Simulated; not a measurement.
# Th2Ge2O8, r2SCAN: a self-consistent calculation at fixed positions

Program: an electronic-structure code (development build), plane waves with its own PAW datasets. The cell is a known structure type with other elements put in, at an estimated volume, with no exact symmetry. It was generated, and needn't be a real material.

## Input

Lengths are in Å, energies in eV and positions fractional. Keys for the starting density, mixing and convergence are left out.

```yaml
crystal:
  lattice:
    - [-3.56726287, 3.58292443, 3.15268942]
    - [3.56841292, -3.57852504, 3.14900196]
    - [3.56165055, 3.5729117, -3.14769674]
  atoms:
    - { symbol: Th, position: [0.86809, 0.113516, 0.735632] }
    - { symbol: Th, position: [0.104277, 0.86044, 0.241755] }
    - { symbol: Ge, position: [0.611938, 0.368606, 0.267946] }
    - { symbol: Ge, position: [0.363229, 0.618605, 0.778846] }
    - { symbol: O, position: [0.267192, 0.198031, 0.052533] }
    - { symbol: O, position: [0.210325, 0.647261, 0.930665] }
    - { symbol: O, position: [0.625695, 0.194639, 0.416356] }
    - { symbol: O, position: [0.22052, 0.283514, 0.593909] }
    - { symbol: O, position: [0.753018, 0.809502, 0.924719] }
    - { symbol: O, position: [0.806321, 0.755482, 0.428231] }
    - { symbol: O, position: [0.37297, 0.817681, 0.551494] }
    - { symbol: O, position: [0.781359, 0.361759, 0.039211] }
kpoints:
  mp_grid: { grid: [4, 4, 4], shift: [0.5, 0.0, 0.5] }
magnetization:
  spin_polarized: false
scf:
  occupations: { method: fermi_dirac }
  lower_state_search: "off"
hamiltonian:
  pseudopotentials: { kind: paw }
  xc: r2scan
basis:
  ecutwfc: 500
```

## Result

- Free energy: -39654.7382 eV per cell, -3304.5615 eV per atom (its zero depends on the PAW datasets)
- Energy extrapolated to zero smearing: -39654.7382 eV per cell
- Valence electrons: 100
- k-points at the start of the run: 32
- Spin: not polarised

Electrons near each atom are the smooth valence density's integral over a sphere (radii in Å: Th 1.40, Ge 1.40, O 0.95). The spheres may overlap, only waves up to 11 Å⁻¹ are summed, and the values aren't ionic charges.

| Atom | Electrons |
|---|---|
| Th 1 | 8.73 |
| Th 2 | 8.73 |
| Ge 3 | 15.51 |
| Ge 4 | 15.96 |
| O 5 | 5.88 |
| O 6 | 6.13 |
| O 7 | 6.02 |
| O 8 | 5.94 |
| O 9 | 5.83 |
| O 10 | 5.87 |
| O 11 | 5.77 |
| O 12 | 5.77 |

Long-wave Fourier components of the smooth valence density, as its integral over the cell times exp(-iG·r), in electrons:

| h k l | d, Å | Re | Im |
|---|---|---|---|
| 1 -1 0 | 5.055 | 0.97 | -1.00 |
| 0 0 1 | 5.047 | 1.47 | 1.26 |
| 1 0 0 | 4.732 | -8.50 | -0.60 |
| 0 1 -1 | 4.726 | 4.59 | 2.61 |
| 0 1 0 | 4.723 | -6.03 | 0.15 |
| 1 0 -1 | 4.721 | -8.21 | -4.12 |
| 1 -1 1 | 3.578 | -36.7 | 1.45 |
| 1 -1 -1 | 3.565 | 37.1 | 0.92 |
| 1 1 -1 | 3.151 | 1.06 | 0.41 |
| 2 -1 0 | 2.854 | 19.9 | 1.84 |
| 1 0 1 | 2.852 | 19.0 | -0.59 |
| 1 -2 1 | 2.852 | 18.3 | -1.15 |
| 0 1 -2 | 2.849 | 19.8 | 4.61 |
| 2 -1 -1 | 2.849 | -16.4 | -3.02 |

This state isn't known to be the ground state.
